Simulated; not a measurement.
# Cl2In4S8, r2SCAN: a self-consistent calculation at fixed positions

Program: an electronic-structure code (development build), plane waves with its own PAW datasets. The cell is a known structure type with other elements put in, at an estimated volume. It was generated, and needn't be a real material.

## Input

Lengths are in Å, energies in eV and positions fractional. Keys for the starting density, mixing and convergence are left out.

```yaml
crystal:
  lattice:
    - [0.0, 5.45082, 5.45082]
    - [5.45082, 0.0, 5.45082]
    - [5.45082, 5.45082, 0.0]
  atoms:
    - { symbol: Cl, position: [0.0, 0.0, 0.0] }
    - { symbol: Cl, position: [0.25, 0.25, 0.25] }
    - { symbol: In, position: [0.625, 0.625, 0.625] }
    - { symbol: In, position: [0.125, 0.625, 0.625] }
    - { symbol: In, position: [0.625, 0.625, 0.125] }
    - { symbol: In, position: [0.625, 0.125, 0.625] }
    - { symbol: S, position: [0.384, 0.384, 0.384] }
    - { symbol: S, position: [0.402, 0.866, 0.866] }
    - { symbol: S, position: [0.384, 0.384, 0.848] }
    - { symbol: S, position: [0.866, 0.402, 0.866] }
    - { symbol: S, position: [0.848, 0.384, 0.384] }
    - { symbol: S, position: [0.866, 0.866, 0.866] }
    - { symbol: S, position: [0.384, 0.848, 0.384] }
    - { symbol: S, position: [0.866, 0.866, 0.402] }
kpoints:
  mp_grid: { grid: [3, 3, 3], shift: [0.0, 0.0, 0.0] }
magnetization:
  spin_polarized: false
scf:
  occupations: { method: fermi_dirac }
  lower_state_search: "off"
hamiltonian:
  pseudopotentials: { kind: paw }
  xc: r2scan
basis:
  ecutwfc: 500
```

## Result

- Free energy: -31862.6552 eV per cell, -2275.9039 eV per atom (its zero depends on the PAW datasets)
- Energy extrapolated to zero smearing: -31862.4829 eV per cell
- Valence electrons: 114
- k-points at the start of the run: 4
- Spin: not polarised

Electrons near each atom are the smooth valence density's integral over a sphere (radii in Å: Cl 1.28, In 1.40, S 1.32). The spheres may overlap, only waves up to 11 Å⁻¹ are summed, and the values aren't ionic charges.

| Atom | Electrons |
|---|---|
| Cl 1 | 6.07 |
| Cl 2 | 6.07 |
| In 3 | 11.39 |
| In 4 | 11.39 |
| In 5 | 11.39 |
| In 6 | 11.39 |
| S 7 | 5.24 |
| S 8 | 5.24 |
| S 9 | 5.24 |
| S 10 | 5.24 |
| S 11 | 5.24 |
| S 12 | 5.24 |
| S 13 | 5.24 |
| S 14 | 5.24 |

Long-wave Fourier components of the smooth valence density, as its integral over the cell times exp(-iG·r), in electrons:

| h k l | d, Å | Re | Im |
|---|---|---|---|
| 0 0 1 | 6.294 | -12.2 | 12.2 |
| 0 1 0 | 6.294 | -12.2 | 12.2 |
| 1 0 0 | 6.294 | -12.2 | 12.2 |
| 1 1 1 | 6.294 | -12.2 | -12.2 |
| 0 1 -1 | 3.854 | 9.31 | 0.00 |
| 1 0 -1 | 3.854 | 9.31 | 0.00 |
| 1 1 2 | 3.854 | 9.31 | 0.00 |
| 1 2 1 | 3.854 | 9.31 | 0.00 |
| 1 -1 0 | 3.854 | 9.31 | 0.00 |
| 2 1 1 | 3.854 | 9.31 | 0.00 |
| 1 1 -1 | 3.287 | 14.7 | -14.7 |
| 1 2 0 | 3.287 | 14.7 | 14.7 |
| 2 1 0 | 3.287 | 14.7 | 14.7 |
| 2 2 1 | 3.287 | 14.7 | -14.7 |

This state isn't known to be the ground state.
